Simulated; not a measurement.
# O3PbTi, PBE0: a self-consistent calculation at fixed positions

Program: an electronic-structure code (development build), plane waves with its own PAW datasets. The cell is strained, with displaced atoms. It was generated, and needn't be a real material.

## Input

Lengths are in Å, energies in eV and positions fractional. Keys for the starting density, mixing and convergence are left out.

```yaml
crystal:
  lattice:
    - [3.9705384, 0.03116179, 0.00581484]
    - [0.03116179, 3.98241589, 0.00828648]
    - [0.00615876, 0.00877659, 4.18943207]
  atoms:
    - { symbol: O, position: [0.49613302, 0.00954028, 0.61695008] }
    - { symbol: O, position: [0.00315843, 0.48879528, 0.60770302] }
    - { symbol: O, position: [0.51189637, 0.4999635, 0.12251873] }
    - { symbol: Pb, position: [0.9946396, 0.0091348, 0.00668662] }
    - { symbol: Ti, position: [0.49555097, 0.49447213, 0.53446515] }
kpoints:
  mp_grid: { grid: [3, 3, 3], shift: [0, 0, 0] }
magnetization:
  spin_polarized: false
scf:
  occupations: { method: methfessel_paxton, width: 0.1119 }
hamiltonian:
  pseudopotentials: { kind: paw }
  xc: pbe0
basis:
  ecutwfc: 420
```

## Result

The hybrid ran on the mesh above. Its free energy and density were then corrected to a 5×5×4 mesh, by adding the change that a PBE run showed between the two meshes.

- Free energy: -16112.2557 eV per cell, -3222.4511 eV per atom (its zero depends on the PAW datasets)
- Valence electrons: 44
- k-points at the start of the run: 14
- Spin: not polarised

Electrons near each atom are the smooth valence density's integral over a sphere (radii in Å: O 0.95, Pb 1.40, Ti 1.40). The spheres may overlap, only waves up to 11 Å⁻¹ are summed, and the values aren't ionic charges.

| Atom | Electrons |
|---|---|
| O 1 | 5.72 |
| O 2 | 5.72 |
| O 3 | 5.75 |
| Pb 4 | 11.75 |
| Ti 5 | 11.91 |

Long-wave Fourier components of the smooth valence density, as the integral over the cell of the density times exp(-iG·r), in electrons:

| h k l | d, Å | Re | Im |
|---|---|---|---|
| 0 0 1 | 4.189 | -3.16 | 4.59 |
| 0 1 0 | 3.982 | -4.31 | -1.52 |
| 1 0 0 | 3.970 | -4.29 | 0.23 |
| 0 1 1 | 2.892 | 11.3 | 1.78 |
| 1 0 1 | 2.886 | 11.0 | 1.90 |
| 0 1 -1 | 2.880 | 10.4 | -1.21 |
| 1 0 -1 | 2.878 | 10.1 | -0.28 |
| 1 1 0 | 2.834 | 9.38 | -0.11 |
| 1 -1 0 | 2.790 | 9.25 | 0.27 |
| 1 1 1 | 2.353 | 8.03 | -7.10 |
| 1 1 -1 | 2.342 | 8.49 | 5.80 |
| 1 -1 -1 | 2.323 | 8.25 | 6.67 |
| 1 -1 1 | 2.321 | 7.92 | -6.04 |
| 0 0 2 | 2.095 | 10.3 | -12.1 |

This state isn't known to be the ground state.
